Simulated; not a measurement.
# La2Si3Al2, r2SCAN: a self-consistent calculation at fixed positions

Program: an electronic-structure code (development build), plane waves with its own PAW datasets. The cell is a crystal's, with a point defect. It was generated, and needn't be a real material.

## Input

Lengths are in Å, energies in eV and positions fractional. Keys for the starting density, mixing and convergence are left out.

```yaml
crystal:
  lattice:
    - [2.176628, 3.604864, -0.082303]
    - [-2.169702, 3.600865, -0.135512]
    - [0.145032, -0.342772, 11.728996]
  atoms:
    - { symbol: La, position: [0.98058, 0.027308, 0.181237] }
    - { symbol: La, position: [0.98951, 0.010633, 0.811965] }
    - { symbol: Si, position: [0.693895, 0.638865, 0.002698] }
    - { symbol: Si, position: [0.290705, 0.363042, 0.359362] }
    - { symbol: Si, position: [0.674667, 0.661468, 0.649051] }
    - { symbol: Al, position: [0.353249, 0.335181, 0.593871] }
    - { symbol: Al, position: [0.65897, 0.668655, 0.421392] }
kpoints:
  mp_grid: { grid: [5, 5, 2], shift: [0.5, 0.5, 0.5] }
magnetization:
  spin_polarized: false
scf:
  occupations: { method: fermi_dirac }
  lower_state_search: "off"
hamiltonian:
  pseudopotentials: { kind: paw }
  xc: r2scan
basis:
  ecutwfc: 500
```

## Result

- Free energy: -15529.6419 eV per cell, -2218.5203 eV per atom (its zero depends on the PAW datasets)
- Energy extrapolated to zero smearing: -15529.5739 eV per cell
- Valence electrons: 40
- k-points at the start of the run: 25
- Spin: not polarised

Electrons near each atom are the smooth valence density's integral over a sphere (radii in Å: La 1.40, Si 1.40, Al 1.40). The spheres may overlap, only waves up to 11 Å⁻¹ are summed, and the values aren't ionic charges.

| Atom | Electrons |
|---|---|
| La 1 | 8.13 |
| La 2 | 8.16 |
| Si 3 | 3.02 |
| Si 4 | 3.38 |
| Si 5 | 3.46 |
| Al 6 | 2.05 |
| Al 7 | 2.03 |

Long-wave Fourier components of the smooth valence density, as its integral over the cell times exp(-iG·r), in electrons:

| h k l | d, Å | Re | Im |
|---|---|---|---|
| 0 0 1 | 11.711 | 2.70 | 0.45 |
| 0 0 2 | 5.855 | -7.55 | -0.68 |
| 0 0 3 | 3.904 | -4.91 | -1.13 |
| 1 0 0 | 3.725 | 7.80 | 2.70 |
| 0 1 0 | 3.715 | 6.46 | 0.29 |
| 1 1 0 | 3.598 | 6.92 | -1.81 |
| 0 1 -1 | 3.595 | 6.90 | 0.40 |
| 1 0 -1 | 3.559 | 6.57 | 2.29 |
| 1 0 1 | 3.540 | 3.53 | 1.83 |
| 1 1 -1 | 3.498 | 3.69 | -1.72 |
| 0 1 1 | 3.489 | 2.97 | 0.87 |
| 1 1 1 | 3.383 | 5.63 | -1.20 |
| 0 1 -2 | 3.213 | -7.53 | 1.89 |
| 1 0 -2 | 3.156 | -8.00 | 0.46 |

This state isn't known to be the ground state.
